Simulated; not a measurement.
# CsCd, PBE: a self-consistent calculation at fixed positions

Program: an electronic-structure code (development build), plane waves with its own PAW datasets. The system is an isolated atom, molecule or cluster in a periodic box.

## Input

Lengths are in Å, energies in eV and positions fractional. Keys for the starting density, mixing and convergence are left out.

```yaml
crystal:
  lattice:
    - [7.864259, 0.0, 0.0]
    - [0.0, 10.338336, 0.0]
    - [0.0, 0.0, 7.45259]
  atoms:
    - { symbol: Cs, position: [0.473968, 0.810518, 0.967492] }
    - { symbol: Cd, position: [0.680253, 0.2091, 0.258627] }
kpoints:
  mp_grid: { grid: [1, 1, 1], shift: [0.0, 0.0, 0.0] }
magnetization:
  spin_polarized: false
scf:
  occupations: { method: fermi_dirac }
  lower_state_search: "off"
hamiltonian:
  pseudopotentials: { kind: paw }
  xc: pbe
basis:
  ecutwfc: 420
```

## Result

- Free energy: -13924.2433 eV per cell, -6962.1216 eV per atom (its zero depends on the PAW datasets)
- Energy extrapolated to zero smearing: -13924.1737 eV per cell
- Valence electrons: 29
- k-points at the start of the run: 1
- Spin: not polarised

Electrons near each atom are the smooth valence density's integral over a sphere (radii in Å: Cs 1.40, Cd 1.40). The spheres may overlap, only waves up to 11 Å⁻¹ are summed, and the values aren't ionic charges.

| Atom | Electrons |
|---|---|
| Cs 1 | 6.65 |
| Cd 2 | 18.60 |

Long-wave Fourier components of the smooth valence density, as its integral over the cell times exp(-iG·r), in electrons:

| h k l | d, Å | Re | Im |
|---|---|---|---|
| 0 1 0 | 10.338 | 7.88 | -11.2 |
| 1 0 0 | 7.864 | -15.0 | 15.7 |
| 0 0 1 | 7.453 | 5.85 | -17.1 |
| 1 1 0 | 6.259 | 12.4 | 5.16 |
| 1 -1 0 | 6.259 | -21.1 | 2.35 |
| 0 1 1 | 6.045 | -16.4 | 2.66 |
| 0 1 -1 | 6.045 | 20.6 | 10.8 |
| 1 0 1 | 5.410 | 10.6 | 4.41 |
| 1 0 -1 | 5.410 | -21.3 | -7.99 |
| 0 2 0 | 5.169 | -19.3 | -4.35 |
| 1 1 1 | 4.793 | 10.0 | -18.9 |
| 1 1 -1 | 4.793 | -13.7 | 7.31 |
| 1 -1 1 | 4.793 | -5.89 | 20.7 |
| 1 -1 -1 | 4.793 | 2.09 | -11.2 |

This state isn't known to be the ground state.
